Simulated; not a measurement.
# Bi2K2O2, BLYP: a self-consistent calculation at fixed positions

Program: an electronic-structure code (development build), plane waves with its own PAW datasets. The cell is a known structure type with other elements put in, at an estimated volume. It was generated, and needn't be a real material.

## Input

Lengths are in Å, energies in eV and positions fractional. Keys for the starting density, mixing and convergence are left out.

```yaml
crystal:
  lattice:
    - [0.0, 3.714336, 0.0]
    - [6.60087, -1.857168, 0.0]
    - [1.831339, 0.0, -6.182497]
  atoms:
    - { symbol: Bi, position: [0.362, 0.724, 0.851] }
    - { symbol: Bi, position: [0.638, 0.276, 0.149] }
    - { symbol: K, position: [0.128, 0.256, 0.654] }
    - { symbol: K, position: [0.872, 0.744, 0.346] }
    - { symbol: O, position: [0.748, 0.496, 0.76] }
    - { symbol: O, position: [0.252, 0.504, 0.24] }
kpoints:
  mp_grid: { grid: [5, 3, 3], shift: [0.5, 0.0, 0.5] }
magnetization:
  spin_polarized: false
scf:
  occupations: { method: fermi_dirac }
  lower_state_search: "off"
hamiltonian:
  pseudopotentials: { kind: paw }
  xc: blyp
basis:
  ecutwfc: 420
```

## Result

- Free energy: -29074.9529 eV per cell, -4845.8255 eV per atom (its zero depends on the PAW datasets)
- Energy extrapolated to zero smearing: -29074.8945 eV per cell
- Valence electrons: 60
- k-points at the start of the run: 23
- Spin: not polarised

Electrons near each atom are the smooth valence density's integral over a sphere (radii in Å: Bi 1.40, K 1.40, O 0.95). The spheres may overlap, only waves up to 11 Å⁻¹ are summed, and the values aren't ionic charges.

| Atom | Electrons |
|---|---|
| Bi 1 | 12.67 |
| Bi 2 | 12.67 |
| K 3 | 7.90 |
| K 4 | 7.90 |
| O 5 | 5.50 |
| O 6 | 5.50 |

Long-wave Fourier components of the smooth valence density, as its integral over the cell times exp(-iG·r), in electrons:

| h k l | d, Å | Re | Im |
|---|---|---|---|
| 0 1 0 | 6.329 | -16.1 | 0.00 |
| 0 0 1 | 6.183 | 7.00 | 0.00 |
| 0 1 1 | 5.226 | -9.23 | 0.00 |
| 0 1 -1 | 3.903 | 3.26 | 0.00 |
| 1 0 0 | 3.564 | -3.98 | 0.00 |
| 1 -1 0 | 3.564 | -3.98 | 0.00 |
| 0 2 1 | 3.211 | 0.18 | 0.00 |
| 1 0 1 | 3.200 | -3.39 | 0.00 |
| 1 -1 -1 | 3.200 | -3.39 | 0.00 |
| 0 2 0 | 3.164 | -17.1 | 0.00 |
| 0 1 2 | 3.153 | -15.1 | 0.00 |
| 0 0 2 | 3.091 | -17.7 | 0.00 |
| 1 0 -1 | 2.986 | -16.5 | 0.00 |
| 1 -1 1 | 2.986 | -16.5 | 0.00 |

This state isn't known to be the ground state.
